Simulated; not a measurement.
# B4C8N4, PBE: a self-consistent calculation at fixed positions

Program: an electronic-structure code (development build), plane waves with its own PAW datasets. The cell is strained, with displaced atoms. It was generated, and needn't be a real material.

## Input

Lengths are in Å, energies in eV and positions fractional. Keys for the starting density, mixing and convergence are left out.

```yaml
crystal:
  lattice:
    - [2.454173, -0.065808, -3.605733]
    - [-0.049996, 5.009953, 0.056582]
    - [2.463691, 0.0153, 3.612441]
  atoms:
    - { symbol: B, position: [0.181086, 0.011498, 0.327593] }
    - { symbol: B, position: [0.18893, 0.513351, 0.331524] }
    - { symbol: B, position: [0.655645, 0.988691, 0.791775] }
    - { symbol: B, position: [0.669605, 0.507419, 0.781211] }
    - { symbol: C, position: [0.067684, 0.010119, 0.955908] }
    - { symbol: C, position: [0.075454, 0.509652, 0.952136] }
    - { symbol: C, position: [0.583182, 0.990363, 0.469696] }
    - { symbol: C, position: [0.562175, 0.506047, 0.435649] }
    - { symbol: C, position: [0.193005, 0.247164, 0.794016] }
    - { symbol: C, position: [0.172515, 0.756132, 0.827522] }
    - { symbol: C, position: [0.662977, 0.261937, 0.290849] }
    - { symbol: C, position: [0.681302, 0.714712, 0.321311] }
    - { symbol: "N", position: [0.054683, 0.251115, 0.459341] }
    - { symbol: "N", position: [0.06992, 0.759636, 0.429135] }
    - { symbol: "N", position: [0.575065, 0.248704, 0.969814] }
    - { symbol: "N", position: [0.547725, 0.765404, 0.951525] }
kpoints:
  mp_grid: { grid: [5, 4, 5], shift: [0.5, 0.5, 0.5] }
magnetization:
  spin_polarized: false
scf:
  occupations: { method: fermi_dirac }
  lower_state_search: "off"
hamiltonian:
  pseudopotentials: { kind: paw }
  xc: pbe
basis:
  ecutwfc: 420
```

## Result

- Free energy: -4161.9701 eV per cell, -260.1231 eV per atom (its zero depends on the PAW datasets)
- Energy extrapolated to zero smearing: -4161.9698 eV per cell
- Valence electrons: 64
- k-points at the start of the run: 50
- Spin: not polarised

Electrons near each atom are the smooth valence density's integral over a sphere (radii in Å: B 1.15, C 1.06, N 1.02). The spheres may overlap, only waves up to 11 Å⁻¹ are summed, and the values aren't ionic charges.

| Atom | Electrons |
|---|---|
| B 1 | 4.66 |
| B 2 | 4.60 |
| B 3 | 4.82 |
| B 4 | 4.17 |
| C 5 | 4.68 |
| C 6 | 4.68 |
| C 7 | 4.71 |
| C 8 | 5.30 |
| C 9 | 4.79 |
| C 10 | 4.65 |
| C 11 | 4.88 |
| C 12 | 4.77 |
| N 13 | 5.65 |
| N 14 | 5.51 |
| N 15 | 5.66 |
| N 16 | 5.52 |

Long-wave Fourier components of the smooth valence density, as the integral over the cell of the density times exp(-iG·r), in electrons:

| h k l | d, Å | Re | Im |
|---|---|---|---|
| 0 1 0 | 5.008 | -0.02 | 0.53 |
| 0 0 1 | 4.069 | -0.44 | -0.49 |
| 1 0 0 | 4.058 | -0.74 | -0.44 |
| 1 0 -1 | 3.608 | -5.31 | -0.76 |
| 1 -1 0 | 3.199 | -0.08 | -0.15 |
| 0 1 -1 | 3.164 | 0.38 | -1.27 |
| 0 1 1 | 3.152 | 0.65 | 1.15 |
| 1 1 0 | 3.108 | 0.77 | -0.45 |
| 1 -1 -1 | 2.959 | -0.02 | -0.27 |
| 1 1 -1 | 2.897 | 0.12 | 2.68 |
| 0 2 0 | 2.504 | -5.78 | -0.24 |
| 1 0 1 | 2.458 | -0.49 | -0.05 |
| 1 -1 1 | 2.225 | -2.52 | -0.67 |
| 1 1 1 | 2.189 | 0.62 | -0.58 |

This state isn't known to be the ground state.
